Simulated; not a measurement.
# Pr4N4, r2SCAN: a self-consistent calculation at fixed positions

Program: an electronic-structure code (development build), plane waves with its own PAW datasets. The cell is strained, with displaced atoms. It was generated, and needn't be a real material. It carries a charge of +1 e.

## Input

Lengths are in Å, energies in eV and positions fractional. Keys for the starting density, mixing and convergence are left out.

```yaml
crystal:
  lattice:
    - [-2.560223, 4.959988, 2.427559]
    - [2.733901, -2.70895, 5.48671]
    - [2.430776, 2.413381, 0.003778]
  atoms:
    - { symbol: Pr, position: [0.9495, 0.973808, 0.997886] }
    - { symbol: Pr, position: [0.021356, 0.508436, 0.479044] }
    - { symbol: Pr, position: [0.489942, 0.759655, 0.743603] }
    - { symbol: Pr, position: [0.45306, 0.242961, 0.302532] }
    - { symbol: "N", position: [0.235706, 0.370132, 0.910743] }
    - { symbol: "N", position: [0.258551, 0.882733, 0.36866] }
    - { symbol: "N", position: [0.740643, 0.125557, 0.598907] }
    - { symbol: "N", position: [0.763365, 0.606784, 0.106655] }
kpoints:
  mp_grid: { grid: [3, 3, 6], shift: [0.0, 0.5, 0.5] }
magnetization:
  spin_polarized: false
scf:
  occupations: { method: fermi_dirac, width: 0.0277 }
  lower_state_search: standard
hamiltonian:
  pseudopotentials: { kind: paw }
  xc: r2scan
total_charge: 1
basis:
  ecutwfc: 500
```

## Result

- Free energy: -29355.7643 eV per cell, -3669.4705 eV per atom (its zero depends on the PAW datasets)
- Energy extrapolated to zero smearing: -29355.7406 eV per cell
- Valence electrons: 71
- k-points at the start of the run: 27
- Spin: not polarised

Electrons near each atom are the smooth valence density's integral over a sphere (radii in Å: Pr 1.40, N 1.02). The spheres may overlap, only waves up to 11 Å⁻¹ are summed, and the values aren't ionic charges.

| Atom | Electrons |
|---|---|
| Pr 1 | 10.40 |
| Pr 2 | 10.43 |
| Pr 3 | 10.41 |
| Pr 4 | 10.40 |
| N 5 | 4.84 |
| N 6 | 4.78 |
| N 7 | 4.74 |
| N 8 | 4.72 |

Long-wave Fourier components of the smooth valence density, as the integral over the cell of the density times exp(-iG·r), in electrons:

| h k l | d, Å | Re | Im |
|---|---|---|---|
| 0 1 0 | 6.589 | 0.87 | 1.62 |
| 1 0 0 | 5.751 | 0.15 | -1.72 |
| 1 -1 0 | 4.789 | -0.07 | 1.72 |
| 1 1 0 | 3.986 | -4.06 | 4.02 |
| 0 2 0 | 3.294 | 0.67 | 1.67 |
| 0 0 1 | 3.287 | -1.71 | -1.34 |
| 1 0 1 | 3.279 | 0.75 | 1.34 |
| 1 -2 0 | 3.115 | 8.82 | 2.67 |
| 0 1 1 | 3.010 | -1.99 | 3.03 |
| 1 -1 1 | 2.993 | 0.97 | 0.80 |
| 1 1 1 | 2.881 | 6.90 | 1.80 |
| 0 1 -1 | 2.877 | 7.01 | 1.20 |
| 2 0 0 | 2.876 | 5.36 | 5.26 |
| 2 -1 0 | 2.833 | -0.80 | 2.26 |

This state isn't known to be the ground state. Spin polarisation was switched off, and a magnetic state may lie much lower.
